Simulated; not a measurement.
# Y2GeInK2S8, a composed functional: a self-consistent calculation at fixed positions

Program: an electronic-structure code (development build), plane waves with its own PAW datasets. The cell is a crystal's, with a point defect. It was generated, and needn't be a real material.

## Input

Lengths are in Å, energies in eV and positions fractional. Keys for the starting density, mixing and convergence are left out.

```yaml
crystal:
  lattice:
    - [6.63462, -0.016577, 0.011144]
    - [-0.017126, 6.633754, 0.068009]
    - [-2.742931, 0.090733, 8.367158]
  atoms:
    - { symbol: "Y", position: [0.219224, 0.486781, 0.562528] }
    - { symbol: "Y", position: [0.773092, 0.973233, 0.438226] }
    - { symbol: Ge, position: [0.80975, 0.515033, 0.63063] }
    - { symbol: In, position: [0.245056, 0.989639, 0.320009] }
    - { symbol: K, position: [0.249179, 0.490024, 0.082019] }
    - { symbol: K, position: [0.747234, 0.057521, 0.921512] }
    - { symbol: S, position: [0.567258, 0.512069, 0.820763] }
    - { symbol: S, position: [0.401988, 0.001776, 0.150688] }
    - { symbol: S, position: [0.050749, 0.728451, 0.741301] }
    - { symbol: S, position: [0.976975, 0.302548, 0.274022] }
    - { symbol: S, position: [0.990273, 0.22645, 0.695196] }
    - { symbol: S, position: [0.03126, 0.744869, 0.321471] }
    - { symbol: S, position: [0.523313, 0.553288, 0.434562] }
    - { symbol: S, position: [0.413515, 0.077873, 0.58314] }
kpoints:
  mp_grid: { grid: [3, 3, 2], shift: [0.5, 0.5, 0.0] }
magnetization:
  spin_polarized: false
scf:
  occupations: { method: fermi_dirac }
  lower_state_search: "off"
hamiltonian:
  pseudopotentials: { kind: paw }
  xc: { exchange: r2scan, correlation: pbe }
total_charge: 1
basis:
  ecutwfc: 500
```

## Result

- Free energy: -27984.8279 eV per cell, -1998.9163 eV per atom (its zero depends on the PAW datasets)
- Energy extrapolated to zero smearing: -27984.6843 eV per cell
- Valence electrons: 114
- k-points at the start of the run: 10
- Spin: not polarised

Electrons near each atom are the smooth valence density's integral over a sphere (radii in Å: Y 1.40, Ge 1.40, In 1.40, K 1.40, S 1.32). The spheres may overlap, only waves up to 11 Å⁻¹ are summed, and the values aren't ionic charges.

| Atom | Electrons |
|---|---|
| Y 1 | 8.84 |
| Y 2 | 8.56 |
| Ge 3 | 13.33 |
| In 4 | 12.16 |
| K 5 | 7.81 |
| K 6 | 7.80 |
| S 7 | 5.14 |
| S 8 | 5.56 |
| S 9 | 5.41 |
| S 10 | 5.20 |
| S 11 | 5.38 |
| S 12 | 5.57 |
| S 13 | 5.44 |
| S 14 | 5.30 |

Long-wave Fourier components of the smooth valence density, as its integral over the cell times exp(-iG·r), in electrons:

| h k l | d, Å | Re | Im |
|---|---|---|---|
| 0 0 1 | 8.370 | -27.0 | 0.06 |
| 0 1 0 | 6.633 | -4.04 | -0.74 |
| 1 0 0 | 6.308 | 9.37 | -3.78 |
| 1 0 -1 | 6.012 | 13.6 | -4.21 |
| 0 1 1 | 5.251 | 7.13 | -23.9 |
| 0 1 -1 | 5.148 | 2.33 | 16.3 |
| 1 1 0 | 4.574 | -3.41 | 0.74 |
| 1 -1 0 | 4.567 | -6.10 | -0.36 |
| 1 -1 -1 | 4.484 | -2.92 | 9.48 |
| 1 1 -1 | 4.426 | 8.38 | 8.30 |
| 1 0 1 | 4.422 | -24.8 | 0.19 |
| 0 0 2 | 4.185 | -2.58 | -4.15 |
| 1 0 -2 | 4.126 | -4.70 | 7.97 |
| 1 1 1 | 3.699 | 3.41 | 8.24 |

This state isn't known to be the ground state.
